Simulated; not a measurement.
# NaHgF3, PBE: a self-consistent calculation at fixed positions

Program: an electronic-structure code (development build), plane waves with its own PAW datasets. The cell is a known structure type with other elements put in, then strained and with its atoms displaced. It was generated, and needn't be a real material.

## Input

Lengths are in Å, energies in eV and positions fractional. Keys for the starting density, mixing and convergence are left out.

```yaml
crystal:
  lattice:
    - [4.199895, -0.033425, -0.019333]
    - [-0.033425, 4.327027, 0.026078]
    - [-0.019333, 0.026078, 4.105436]
  atoms:
    - { symbol: Na, position: [0.976457, 0.966227, 0.98737] }
    - { symbol: Hg, position: [0.50895, 0.488616, 0.538975] }
    - { symbol: F, position: [0.995674, 0.550469, 0.458773] }
    - { symbol: F, position: [0.474658, 0.037439, 0.473733] }
    - { symbol: F, position: [0.498922, 0.503557, 0.004337] }
kpoints:
  mp_grid: { grid: [4, 4, 5], shift: [0.5, 0.0, 0.5] }
magnetization:
  spin_polarized: false
scf:
  occupations: { method: fermi_dirac }
  lower_state_search: "off"
hamiltonian:
  pseudopotentials: { kind: paw }
  xc: pbe
basis:
  ecutwfc: 420
```

## Result

- Free energy: -17723.7718 eV per cell, -3544.7544 eV per atom (its zero depends on the PAW datasets)
- Energy extrapolated to zero smearing: -17723.7696 eV per cell
- Valence electrons: 50
- k-points at the start of the run: 40
- Spin: not polarised

Electrons near each atom are the smooth valence density's integral over a sphere (radii in Å: Na 1.40, Hg 1.40, F 0.96). The spheres may overlap, only waves up to 11 Å⁻¹ are summed, and the values aren't ionic charges.

| Atom | Electrons |
|---|---|
| Na 1 | 8.08 |
| Hg 2 | 19.07 |
| F 3 | 6.73 |
| F 4 | 6.74 |
| F 5 | 6.79 |

Long-wave Fourier components of the smooth valence density, as its integral over the cell times exp(-iG·r), in electrons:

| h k l | d, Å | Re | Im |
|---|---|---|---|
| 0 1 0 | 4.326 | -14.5 | 1.16 |
| 1 0 0 | 4.199 | -14.3 | 1.08 |
| 0 0 1 | 4.105 | -13.5 | 1.44 |
| 1 -1 0 | 3.037 | 14.3 | -5.89 |
| 0 1 1 | 2.996 | 13.2 | 0.06 |
| 1 1 0 | 2.990 | 13.4 | 4.43 |
| 0 1 -1 | 2.960 | 12.4 | 3.86 |
| 1 0 -1 | 2.949 | 13.4 | 3.83 |
| 1 0 1 | 2.922 | 12.6 | -1.87 |
| 1 -1 -1 | 2.459 | 10.1 | -0.32 |
| 1 -1 1 | 2.424 | 9.28 | 9.05 |
| 1 1 1 | 2.419 | 9.82 | 4.98 |
| 1 1 -1 | 2.415 | 9.41 | -4.50 |
| 0 2 0 | 2.163 | 25.6 | -1.10 |

This state isn't known to be the ground state.
